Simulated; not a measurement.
# YCoO3, r2SCAN: a self-consistent calculation at fixed positions

Program: an electronic-structure code (development build), plane waves with its own PAW datasets. The cell is a known structure type with other elements put in, at an estimated volume. It was generated, and needn't be a real material.

## Input

Lengths are in Å, energies in eV and positions fractional. Keys for the starting density, mixing and convergence are left out.

```yaml
crystal:
  lattice:
    - [3.741209, 0.0, 0.0]
    - [0.0, 3.741209, 0.0]
    - [0.0, 0.0, 3.741209]
  atoms:
    - { symbol: "Y", position: [0.0, 0.0, 0.0] }
    - { symbol: Co, position: [0.5, 0.5, 0.5] }
    - { symbol: O, position: [0.5, 0.5, 0.0] }
    - { symbol: O, position: [0.0, 0.5, 0.5] }
    - { symbol: O, position: [0.5, 0.0, 0.5] }
kpoints:
  mp_grid: { grid: [5, 5, 5], shift: [0.5, 0.5, 0.5] }
magnetization:
  spin_polarized: false
scf:
  occupations: { method: fermi_dirac }
  lower_state_search: "off"
hamiltonian:
  pseudopotentials: { kind: paw }
  xc: r2scan
basis:
  ecutwfc: 500
```

## Result

- Free energy: -10701.1422 eV per cell, -2140.2284 eV per atom (its zero depends on the PAW datasets)
- Energy extrapolated to zero smearing: -10701.1394 eV per cell
- Valence electrons: 46
- k-points at the start of the run: 10
- Spin: not polarised

Electrons near each atom are the smooth valence density's integral over a sphere (radii in Å: Y 1.40, Co 1.39, O 0.95). The spheres may overlap, only waves up to 11 Å⁻¹ are summed, and the values aren't ionic charges.

| Atom | Electrons |
|---|---|
| Y 1 | 8.65 |
| Co 2 | 18.29 |
| O 3 | 5.78 |
| O 4 | 5.78 |
| O 5 | 5.78 |

Long-wave Fourier components of the smooth valence density, as its integral over the cell times exp(-iG·r), in electrons:

| h k l | d, Å | Re | Im |
|---|---|---|---|
| 0 0 1 | 3.741 | -12.3 | 0.00 |
| 0 1 0 | 3.741 | -12.3 | 0.00 |
| 1 0 0 | 3.741 | -12.3 | 0.00 |
| 0 1 1 | 2.645 | 11.9 | 0.00 |
| 0 1 -1 | 2.645 | 11.9 | 0.00 |
| 1 0 1 | 2.645 | 11.9 | 0.00 |
| 1 0 -1 | 2.645 | 11.9 | 0.00 |
| 1 1 0 | 2.645 | 11.9 | 0.00 |
| 1 -1 0 | 2.645 | 11.9 | 0.00 |
| 1 1 1 | 2.160 | 3.20 | 0.00 |
| 1 1 -1 | 2.160 | 3.20 | 0.00 |
| 1 -1 1 | 2.160 | 3.20 | 0.00 |
| 1 -1 -1 | 2.160 | 3.20 | 0.00 |
| 0 0 2 | 1.871 | 19.6 | 0.00 |

This state isn't known to be the ground state.
